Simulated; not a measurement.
# Cs3Se2O8H, r2SCAN: a self-consistent calculation at fixed positions

Program: an electronic-structure code (development build), plane waves with its own PAW datasets. The cell matches entry 2100810 of the Crystallography Open Database, at 0.971 times its volume per atom.

## Input

Lengths are in Å, energies in eV and positions fractional. Keys for the starting density, mixing and convergence are left out.

```yaml
crystal:
  lattice:
    - [5.369823, 3.146246, 0.0]
    - [5.369823, -3.146246, 0.0]
    - [3.16895, 0.0, -7.694167]
  atoms:
    - { symbol: Cs, position: [0.0, 0.0, 0.0] }
    - { symbol: Cs, position: [0.19775, 0.19775, 0.39309] }
    - { symbol: Cs, position: [0.80225, 0.80225, 0.60691] }
    - { symbol: Se, position: [0.42695, 0.42695, 0.76459] }
    - { symbol: Se, position: [0.57305, 0.57305, 0.23541] }
    - { symbol: O, position: [0.6984, 0.27338, 0.30997] }
    - { symbol: O, position: [0.72662, 0.3016, 0.69003] }
    - { symbol: O, position: [0.3016, 0.72662, 0.69003] }
    - { symbol: O, position: [0.27338, 0.6984, 0.30997] }
    - { symbol: O, position: [0.39012, 0.39012, 0.97966] }
    - { symbol: O, position: [0.60988, 0.60988, 0.02034] }
    - { symbol: O, position: [0.28684, 0.28684, 0.73664] }
    - { symbol: O, position: [0.71316, 0.71316, 0.26336] }
    - { symbol: H, position: [0.5, 0.5, 0.0] }
kpoints:
  mp_grid: { grid: [4, 4, 3], shift: [0.0, 0.0, 0.0] }
magnetization:
  spin_polarized: false
scf:
  occupations: { method: cold, width: 0.1047 }
  lower_state_search: "off"
hamiltonian:
  pseudopotentials: { kind: paw }
  xc: r2scan
basis:
  ecutwfc: 500
```

## Result

- Free energy: -32577.0669 eV per cell, -2326.9333 eV per atom (its zero depends on the PAW datasets)
- Energy extrapolated to zero smearing: -32577.0669 eV per cell
- Valence electrons: 108
- k-points at the start of the run: 17
- Spin: not polarised

Electrons near each atom are the smooth valence density's integral over a sphere (radii in Å: Cs 1.40, Se 1.40, O 0.95, H 0.66). The spheres may overlap, only waves up to 11 Å⁻¹ are summed, and the values aren't ionic charges.

| Atom | Electrons |
|---|---|
| Cs 1 | 6.69 |
| Cs 2 | 6.70 |
| Cs 3 | 6.70 |
| Se 4 | 18.58 |
| Se 5 | 18.58 |
| O 6 | 5.84 |
| O 7 | 5.84 |
| O 8 | 5.84 |
| O 9 | 5.84 |
| O 10 | 5.85 |
| O 11 | 5.85 |
| O 12 | 5.84 |
| O 13 | 5.84 |
| H 14 | 0.74 |

Long-wave Fourier components of the smooth valence density, as its integral over the cell times exp(-iG·r), in electrons:

| h k l | d, Å | Re | Im |
|---|---|---|---|
| 0 0 1 | 7.694 | 1.30 | 0.00 |
| 0 1 0 | 5.315 | -31.2 | 0.00 |
| 1 0 0 | 5.315 | -31.2 | 0.00 |
| 1 1 1 | 5.163 | -17.9 | 0.00 |
| 1 1 0 | 4.965 | 27.3 | 0.00 |
| 0 1 1 | 4.861 | 9.73 | 0.00 |
| 1 0 1 | 4.861 | 9.73 | 0.00 |
| 0 1 -1 | 4.008 | -21.9 | 0.00 |
| 1 0 -1 | 4.008 | -21.9 | 0.00 |
| 0 0 2 | 3.847 | -31.6 | 0.00 |
| 1 1 2 | 3.828 | -16.9 | 0.00 |
| 1 1 -1 | 3.595 | 30.1 | 0.00 |
| 0 1 2 | 3.470 | 31.4 | 0.00 |
| 1 0 2 | 3.470 | 31.4 | 0.00 |

This state isn't known to be the ground state.
